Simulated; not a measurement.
# Al4Th2, PBE with spin-orbit coupling: a self-consistent calculation at fixed positions

Program: an electronic-structure code (development build), plane waves with its own PAW datasets. The cell is strained, with displaced atoms. It was generated, and needn't be a real material.

## Input

Lengths are in Å, energies in eV and positions fractional. Keys for the starting density, mixing and convergence are left out.

```yaml
crystal:
  lattice:
    - [4.520881, -0.058294, 0.015365]
    - [-2.310924, 3.79871, 0.004177]
    - [0.029147, 0.025978, 8.321805]
  atoms:
    - { symbol: Al, position: [0.324763, 0.653423, 0.245217] }
    - { symbol: Al, position: [0.310868, 0.646082, 0.743831] }
    - { symbol: Al, position: [0.689987, 0.365177, 0.249414] }
    - { symbol: Al, position: [0.634954, 0.336075, 0.765012] }
    - { symbol: Th, position: [0.975948, 0.963025, 0.015712] }
    - { symbol: Th, position: [0.970537, 0.000904, 0.497915] }
kpoints:
  mp_grid: { grid: [5, 5, 2], shift: [0.5, 0.5, 0.0] }
magnetization:
  noncollinear: true
  spin_orbit: true
scf:
  occupations: { method: cold, width: 0.069 }
hamiltonian:
  pseudopotentials: { kind: paw_fr }
  xc: pbe
basis:
  ecutwfc: 420
```

## Result

- Free energy: -28766.1167 eV per cell, -4794.3528 eV per atom (its zero depends on the PAW datasets)
- Energy extrapolated to zero smearing: -28766.1163 eV per cell
- Valence electrons: 36
- k-points at the start of the run: 26
- Spin: spinor wavefunctions, with every site's spin moment under 0.01 μB

Electrons near each atom are the smooth valence density's integral over a sphere (radii in Å: Al 1.40, Th 1.40). The spheres may overlap, only waves up to 11 Å⁻¹ are summed, and the values aren't ionic charges.

| Atom | Electrons |
|---|---|
| Al 1 | 2.28 |
| Al 2 | 2.19 |
| Al 3 | 2.29 |
| Al 4 | 2.19 |
| Th 5 | 8.49 |
| Th 6 | 8.45 |

Long-wave Fourier components of the smooth valence density, as the integral over the cell of the density times exp(-iG·r), in electrons:

| h k l | d, Å | Re | Im |
|---|---|---|---|
| 0 0 1 | 8.322 | 0.18 | -1.17 |
| 0 0 2 | 4.161 | 7.39 | -1.06 |
| 1 -1 0 | 3.922 | 9.58 | 0.51 |
| 1 0 0 | 3.832 | 9.13 | 1.78 |
| 0 1 0 | 3.768 | 8.34 | 1.29 |
| 1 -1 1 | 3.551 | 0.09 | -1.94 |
| 1 -1 -1 | 3.544 | 0.00 | -1.05 |
| 1 0 1 | 3.493 | 0.27 | -0.87 |
| 1 0 -1 | 3.469 | -0.34 | 0.68 |
| 0 1 1 | 3.441 | 0.06 | 0.65 |
| 0 1 -1 | 3.425 | -0.42 | 1.49 |
| 1 -1 2 | 2.858 | 7.28 | -0.16 |
| 1 -1 -2 | 2.850 | 7.11 | 0.95 |
| 1 0 2 | 2.832 | 7.02 | 0.55 |

This state isn't known to be the ground state.
